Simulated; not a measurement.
# Li4Se2, a composed functional: a self-consistent calculation at fixed positions

Program: an electronic-structure code (development build), plane waves with its own PAW datasets. The cell is strained, with displaced atoms. It was generated, and needn't be a real material.

## Input

Lengths are in Å, energies in eV and positions fractional. Keys for the starting density, mixing and convergence are left out.

```yaml
crystal:
  lattice:
    - [-5.833063, 2.969758, 2.888248]
    - [2.91881, 0.014487, 2.878318]
    - [2.886914, 2.864139, 0.046384]
  atoms:
    - { symbol: Li, position: [0.131509, 0.332353, 0.437087] }
    - { symbol: Li, position: [0.639291, 0.956548, 0.870403] }
    - { symbol: Li, position: [0.374455, 0.089858, 0.156137] }
    - { symbol: Li, position: [0.85053, 0.572376, 0.698999] }
    - { symbol: Se, position: [0.013726, 0.031837, 0.97578] }
    - { symbol: Se, position: [0.495234, 0.427792, 0.559768] }
kpoints:
  mp_grid: { grid: [3, 5, 5], shift: [0.0, 0.5, 0.5] }
magnetization:
  spin_polarized: false
scf:
  occupations: { method: fermi_dirac }
  lower_state_search: "off"
hamiltonian:
  pseudopotentials: { kind: paw }
  xc: { exchange: { rpw86: 0.22, pbe: 0.78 }, correlation: pbe }
basis:
  ecutwfc: 420
```

## Result

- Free energy: -11779.4486 eV per cell, -1963.2414 eV per atom (its zero depends on the PAW datasets)
- Energy extrapolated to zero smearing: -11779.4486 eV per cell
- Valence electrons: 44
- k-points at the start of the run: 38
- Spin: not polarised

Electrons near each atom are the smooth valence density's integral over a sphere (radii in Å: Li 1.40, Se 1.40). The spheres may overlap, only waves up to 11 Å⁻¹ are summed, and the values aren't ionic charges.

| Atom | Electrons |
|---|---|
| Li 1 | 3.17 |
| Li 2 | 3.22 |
| Li 3 | 3.04 |
| Li 4 | 2.97 |
| Se 5 | 15.23 |
| Se 6 | 15.27 |

Long-wave Fourier components of the smooth valence density, as its integral over the cell times exp(-iG·r), in electrons:

| h k l | d, Å | Re | Im |
|---|---|---|---|
| 1 0 0 | 6.749 | -0.23 | -1.39 |
| 1 -1 -1 | 3.501 | -0.90 | -0.04 |
| 0 1 0 | 3.453 | 1.80 | -9.08 |
| 0 0 1 | 3.440 | 0.70 | 7.18 |
| 2 0 0 | 3.374 | 22.3 | -1.39 |
| 0 1 1 | 3.354 | 24.4 | 0.15 |
| 1 -1 0 | 3.330 | 21.3 | -3.71 |
| 1 0 -1 | 3.282 | 23.0 | 2.09 |
| 2 -1 -1 | 2.909 | 14.3 | -2.93 |
| 1 0 1 | 2.886 | 13.7 | -1.14 |
| 1 1 0 | 2.868 | 13.0 | 1.32 |
| 1 1 1 | 2.671 | -0.37 | -1.76 |
| 2 -1 0 | 2.669 | 1.91 | 3.58 |
| 2 0 -1 | 2.625 | 0.00 | -5.82 |

This state isn't known to be the ground state.
